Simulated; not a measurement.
# AmSb, PBE: a self-consistent calculation at fixed positions

Program: an electronic-structure code (development build), plane waves with its own PAW datasets. The cell matches entry 1008975 of the Crystallography Open Database, at 1.039 times its volume per atom.

## Input

Lengths are in Å, energies in eV and positions fractional. Keys for the starting density, mixing and convergence are left out.

```yaml
crystal:
  lattice:
    - [0.0, 3.159854, 3.159854]
    - [3.159854, 0.0, 3.159854]
    - [3.159854, 3.159854, 0.0]
  atoms:
    - { symbol: Am, position: [0.0, 0.0, 0.0] }
    - { symbol: Sb, position: [0.5, 0.5, 0.5] }
kpoints:
  mp_grid: { grid: [5, 5, 5], shift: [0.0, 0.0, 0.0] }
magnetization:
  spin_polarized: false
scf:
  occupations: { method: fermi_dirac }
  lower_state_search: "off"
hamiltonian:
  pseudopotentials: { kind: paw }
  xc: pbe
basis:
  ecutwfc: 420
```

## Result

- Free energy: -22097.1338 eV per cell, -11048.5669 eV per atom (its zero depends on the PAW datasets)
- Energy extrapolated to zero smearing: -22096.7626 eV per cell
- Valence electrons: 32
- k-points at the start of the run: 10
- Spin: not polarised

Electrons near each atom are the smooth valence density's integral over a sphere (radii in Å: Am 1.40, Sb 1.40). The spheres may overlap, only waves up to 11 Å⁻¹ are summed, and the values aren't ionic charges.

| Atom | Electrons |
|---|---|
| Am 1 | 14.29 |
| Sb 2 | 13.25 |

Long-wave Fourier components of the smooth valence density, as the integral over the cell of the density times exp(-iG·r), in electrons:

| h k l | d, Å | Re | Im |
|---|---|---|---|
| 0 1 0 | 3.649 | 0.03 | 0.00 |
| 1 0 0 | 3.649 | 0.03 | 0.00 |
| 0 0 1 | 3.649 | 0.03 | 0.00 |
| 1 1 1 | 3.649 | 0.03 | 0.00 |
| 0 1 1 | 3.160 | 18.3 | 0.00 |
| 1 0 1 | 3.160 | 18.3 | 0.00 |
| 1 1 0 | 3.160 | 18.3 | 0.00 |
| 1 -1 0 | 2.234 | 12.3 | 0.00 |
| 0 1 -1 | 2.234 | 12.3 | 0.00 |
| 1 0 -1 | 2.234 | 12.3 | 0.00 |
| 1 1 2 | 2.234 | 12.3 | 0.00 |
| 1 2 1 | 2.234 | 12.3 | 0.00 |
| 2 1 1 | 2.234 | 12.3 | 0.00 |
| 1 -1 1 | 1.905 | -1.24 | 0.00 |

This state isn't known to be the ground state.
